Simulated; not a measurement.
# Li8Br4Cl4, a composed functional: a self-consistent calculation at fixed positions

Program: an electronic-structure code (development build), plane waves with its own PAW datasets. The cell is a known structure type with other elements put in, at an estimated volume, with no exact symmetry. It was generated, and needn't be a real material.

## Input

Lengths are in Å, energies in eV and positions fractional. Keys for the starting density, mixing and convergence are left out.

```yaml
crystal:
  lattice:
    - [7.08098163, -0.09704427, -0.07229656]
    - [-0.11298686, 7.66727396, 0.06983761]
    - [-0.07757053, 0.06434999, 7.11474614]
  atoms:
    - { symbol: Li, position: [0.356656, 0.366513, 0.043166] }
    - { symbol: Li, position: [0.175824, 0.117346, 0.615084] }
    - { symbol: Li, position: [0.121038, 0.646289, 0.558319] }
    - { symbol: Li, position: [0.320227, 0.880501, 0.11021] }
    - { symbol: Li, position: [0.86454, 0.180164, 0.967934] }
    - { symbol: Li, position: [0.689452, 0.387569, 0.400709] }
    - { symbol: Li, position: [0.632706, 0.864031, 0.469893] }
    - { symbol: Li, position: [0.793045, 0.587038, 0.884342] }
    - { symbol: Br, position: [0.193925, 0.641709, 0.908653] }
    - { symbol: Br, position: [0.261771, 0.376886, 0.381815] }
    - { symbol: Br, position: [0.735007, 0.895939, 0.087728] }
    - { symbol: Br, position: [0.784799, 0.127449, 0.581409] }
    - { symbol: Cl, position: [0.203379, 0.116907, 0.933646] }
    - { symbol: Cl, position: [0.292164, 0.872797, 0.433855] }
    - { symbol: Cl, position: [0.706688, 0.376857, 0.064422] }
    - { symbol: Cl, position: [0.774763, 0.60947, 0.569108] }
kpoints:
  mp_grid: { grid: [3, 3, 3], shift: [0.5, 0.0, 0.0] }
magnetization:
  spin_polarized: false
scf:
  occupations: { method: fermi_dirac, width: 0.0212 }
  lower_state_search: "off"
hamiltonian:
  pseudopotentials: { kind: paw }
  xc:
    exchange: { pbe: { weight: 1.0, kappa: 1.206, mu: 0.1023 } }
    correlation: { pbe: { weight: 1.0, beta: 0.0708 } }
basis:
  ecutwfc: 420
```

## Result

- Free energy: -16723.8133 eV per cell, -1045.2383 eV per atom (its zero depends on the PAW datasets)
- Energy extrapolated to zero smearing: -16723.8133 eV per cell
- Valence electrons: 80
- k-points at the start of the run: 14
- Spin: not polarised

Electrons near each atom are the smooth valence density's integral over a sphere (radii in Å: Li 1.40, Br 1.40, Cl 1.28). The spheres may overlap, only waves up to 11 Å⁻¹ are summed, and the values aren't ionic charges.

| Atom | Electrons |
|---|---|
| Li 1 | 2.76 |
| Li 2 | 2.69 |
| Li 3 | 2.77 |
| Li 4 | 2.76 |
| Li 5 | 3.06 |
| Li 6 | 2.89 |
| Li 7 | 2.79 |
| Li 8 | 2.95 |
| Br 9 | 6.12 |
| Br 10 | 6.10 |
| Br 11 | 6.09 |
| Br 12 | 6.13 |
| Cl 13 | 6.27 |
| Cl 14 | 6.26 |
| Cl 15 | 6.32 |
| Cl 16 | 6.29 |

Long-wave Fourier components of the smooth valence density, as its integral over the cell times exp(-iG·r), in electrons:

| h k l | d, Å | Re | Im |
|---|---|---|---|
| 0 1 0 | 7.664 | -0.20 | -0.86 |
| 0 0 1 | 7.113 | 0.56 | -0.36 |
| 1 0 0 | 7.078 | 1.90 | 0.68 |
| 1 -1 0 | 5.274 | -1.86 | -3.10 |
| 0 1 1 | 5.260 | -0.96 | -4.56 |
| 0 1 -1 | 5.168 | 1.25 | -4.16 |
| 1 1 0 | 5.128 | 1.55 | -4.33 |
| 1 0 -1 | 5.070 | 1.77 | -8.64 |
| 1 0 1 | 4.966 | -0.21 | 7.27 |
| 1 -1 -1 | 4.294 | 0.48 | -1.07 |
| 1 -1 1 | 4.182 | 4.34 | -0.79 |
| 1 1 -1 | 4.166 | 1.19 | 1.53 |
| 1 1 1 | 4.154 | 4.56 | 0.91 |
| 0 2 0 | 3.832 | 0.83 | 0.74 |

This state isn't known to be the ground state.
